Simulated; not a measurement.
# O6CoNa2H6, PBE +U: a self-consistent calculation at fixed positions

Program: an electronic-structure code (development build), plane waves with its own PAW datasets. The cell is a known structure type with other elements put in, then strained and with its atoms displaced. It was generated, and needn't be a real material.

## Input

Lengths are in Å, energies in eV and positions fractional. Keys for the starting density, mixing and convergence are left out.

```yaml
crystal:
  lattice:
    - [2.906136, 5.031728, 0.000268]
    - [-2.90565, 5.031447, -0.000933]
    - [0.000979, -0.000313, 4.737696]
  atoms:
    - { symbol: O, position: [0.304693, 0.734049, 0.255771] }
    - { symbol: O, position: [0.983545, 0.286261, 0.252421] }
    - { symbol: O, position: [0.719982, 0.980887, 0.249386] }
    - { symbol: O, position: [0.719255, 0.263429, 0.742814] }
    - { symbol: O, position: [0.011365, 0.708682, 0.751683] }
    - { symbol: O, position: [0.288113, 0.017791, 0.737043] }
    - { symbol: Co, position: [0.996367, 0.002543, 0.015316] }
    - { symbol: Na, position: [0.330727, 0.349923, 0.002638] }
    - { symbol: Na, position: [0.67457, 0.658645, 0.005424] }
    - { symbol: H, position: [0.344056, 0.803457, 0.408043] }
    - { symbol: H, position: [0.862453, 0.344785, 0.408104] }
    - { symbol: H, position: [0.794149, 0.852137, 0.404406] }
    - { symbol: H, position: [0.648208, 0.195513, 0.596024] }
    - { symbol: H, position: [0.149437, 0.655026, 0.599325] }
    - { symbol: H, position: [0.201563, 0.148195, 0.602905] }
  symmetry: { detect: false, time_reversal: true }
kpoints:
  mp_grid: { grid: [4, 4, 4], shift: [0.0, 0.0, 0.5] }
magnetization:
  spin_polarized: true
scf:
  occupations: { method: fermi_dirac, width: 0.1491 }
  lower_state_search: "off"
hamiltonian:
  pseudopotentials: { kind: paw }
  xc: pbe
  hubbard:
    projectors: all-electron-ortho-atomic
    sites: [{ species: Co, l: d, u: 2.33, j: 0.79 }]
total_charge: 2
basis:
  ecutwfc: 420
```

## Result

- Free energy: -11602.3866 eV per cell, -773.4924 eV per atom (its zero depends on the PAW datasets)
- Energy extrapolated to zero smearing: -11602.2146 eV per cell
- Valence electrons: 75
- k-points at the start of the run: 32
- Spin: collinear
- Total spin moment of the cell: about 2.9 μB

Electrons near each atom are the smooth valence density's integral over a sphere (radii in Å: O 0.95, Co 1.39, Na 1.40, H 0.66). The spheres may overlap, only waves up to 11 Å⁻¹ are summed, and the values aren't ionic charges. The spin moments are the program's own, from other spheres that don't overlap.

| Atom | Electrons | Spin moment, μB |
|---|---|---|
| O 1 | 5.72 | 0.05 |
| O 2 | 5.68 | 0.08 |
| O 3 | 5.64 | 0.07 |
| O 4 | 5.64 | 0.09 |
| O 5 | 5.61 | 0.09 |
| O 6 | 5.66 | 0.07 |
| Co 7 | 16.50 | 1.51 |
| Na 8 | 8.29 | 0.00 |
| Na 9 | 8.34 | 0.00 |
| H 10 | 1.21 | 0.00 |
| H 11 | 1.07 | 0.00 |
| H 12 | 1.00 | 0.00 |
| H 13 | 0.99 | 0.00 |
| H 14 | 0.94 | 0.00 |
| H 15 | 1.17 | 0.00 |

Eigenvalues of the Hubbard occupation matrices (spin up; spin down):

- Co 7 3d: 0.64 0.66 1.00 1.00 1.00; 0.25 0.41 0.48 0.73 0.84

Long-wave Fourier components of the smooth valence density, as its integral over the cell times exp(-iG·r), in electrons:

| h k l | d, Å | Re | Im |
|---|---|---|---|
| 1 0 0 | 5.033 | 13.4 | 0.84 |
| 0 1 0 | 5.033 | 13.6 | 0.03 |
| 1 1 0 | 5.032 | 13.4 | -0.32 |
| 0 0 1 | 4.738 | 25.6 | -1.74 |
| 0 1 -1 | 3.450 | 2.28 | 1.33 |
| 1 0 1 | 3.450 | 7.80 | 0.15 |
| 1 1 -1 | 3.450 | 8.62 | 2.40 |
| 1 0 -1 | 3.449 | 4.50 | 1.39 |
| 1 1 1 | 3.449 | 3.14 | -0.57 |
| 0 1 1 | 3.449 | 6.30 | -0.91 |
| 1 -1 0 | 2.906 | 12.4 | 1.35 |
| 2 1 0 | 2.905 | 12.5 | 0.28 |
| 1 2 0 | 2.905 | 13.1 | -1.32 |
| 2 0 0 | 2.517 | -2.88 | 2.33 |

This state isn't known to be the ground state.
